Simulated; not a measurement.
# Pb4As2O6Cl4, PBEsol: a self-consistent calculation at fixed positions

Program: an electronic-structure code (development build), plane waves with its own PAW datasets. The cell is a known structure type with other elements put in, at an estimated volume, with no exact symmetry. It was generated, and needn't be a real material.

## Input

Lengths are in Å, energies in eV and positions fractional. Keys for the starting density, mixing and convergence are left out.

```yaml
crystal:
  lattice:
    - [6.37285953, 0.08151719, 0.02549939]
    - [0.0702624, 5.5210095, 0.03189024]
    - [-0.07429583, 0.05221251, 9.38769775]
  atoms:
    - { symbol: Pb, position: [0.277615, 0.259639, 0.443196] }
    - { symbol: Pb, position: [0.720836, 0.724077, 0.557331] }
    - { symbol: Pb, position: [0.534532, 0.239325, 0.837114] }
    - { symbol: Pb, position: [0.46237, 0.757002, 0.17137] }
    - { symbol: As, position: [0.778931, 0.244078, 0.315982] }
    - { symbol: As, position: [0.2124, 0.735262, 0.684861] }
    - { symbol: O, position: [0.73428, 0.247922, 0.126612] }
    - { symbol: O, position: [0.25834, 0.74941, 0.876927] }
    - { symbol: O, position: [0.599238, 0.005259, 0.352452] }
    - { symbol: O, position: [0.396481, 0.519174, 0.647549] }
    - { symbol: O, position: [0.388993, 0.99929, 0.644433] }
    - { symbol: O, position: [0.592867, 0.487902, 0.356151] }
    - { symbol: Cl, position: [0.242395, 0.236273, 0.090267] }
    - { symbol: Cl, position: [0.779733, 0.751114, 0.902482] }
    - { symbol: Cl, position: [0.886735, 0.23926, 0.667319] }
    - { symbol: Cl, position: [0.118077, 0.749218, 0.332707] }
kpoints:
  mp_grid: { grid: [3, 3, 2], shift: [0.5, 0.5, 0.5] }
magnetization:
  spin_polarized: false
scf:
  occupations: { method: gaussian, width: 0.0206 }
hamiltonian:
  pseudopotentials: { kind: paw }
  xc: pbesol
basis:
  ecutwfc: 420
```

## Result

- Free energy: -64254.1704 eV per cell, -4015.8857 eV per atom (its zero depends on the PAW datasets)
- Energy extrapolated to zero smearing: -64254.1674 eV per cell
- Valence electrons: 150
- k-points at the start of the run: 9
- Spin: not polarised

Electrons near each atom are the smooth valence density's integral over a sphere (radii in Å: Pb 1.40, As 1.40, O 0.95, Cl 1.28). The spheres may overlap, only waves up to 11 Å⁻¹ are summed, and the values aren't ionic charges.

| Atom | Electrons |
|---|---|
| Pb 1 | 11.79 |
| Pb 2 | 11.79 |
| Pb 3 | 11.76 |
| Pb 4 | 11.81 |
| As 5 | 15.05 |
| As 6 | 15.13 |
| O 7 | 5.50 |
| O 8 | 5.47 |
| O 9 | 5.66 |
| O 10 | 5.75 |
| O 11 | 5.59 |
| O 12 | 5.66 |
| Cl 13 | 6.08 |
| Cl 14 | 6.06 |
| Cl 15 | 6.17 |
| Cl 16 | 6.18 |

Long-wave Fourier components of the smooth valence density, as its integral over the cell times exp(-iG·r), in electrons:

| h k l | d, Å | Re | Im |
|---|---|---|---|
| 0 0 1 | 9.387 | -24.0 | -0.09 |
| 1 0 0 | 6.371 | -30.0 | -0.98 |
| 0 1 0 | 5.519 | -0.91 | -0.04 |
| 1 0 -1 | 5.282 | -18.3 | -1.89 |
| 1 0 1 | 5.262 | 14.4 | 1.99 |
| 0 1 1 | 4.782 | -13.8 | -2.04 |
| 0 1 -1 | 4.734 | 20.3 | 1.34 |
| 0 0 2 | 4.694 | -18.2 | 0.73 |
| 1 1 0 | 4.226 | 15.7 | 1.77 |
| 1 -1 0 | 4.120 | -16.4 | -0.88 |
| 1 1 1 | 3.862 | -7.00 | 0.42 |
| 1 1 -1 | 3.845 | 17.1 | 1.70 |
| 1 -1 -1 | 3.788 | -18.8 | -1.42 |
| 1 0 -2 | 3.786 | 17.0 | 0.31 |

This state isn't known to be the ground state.
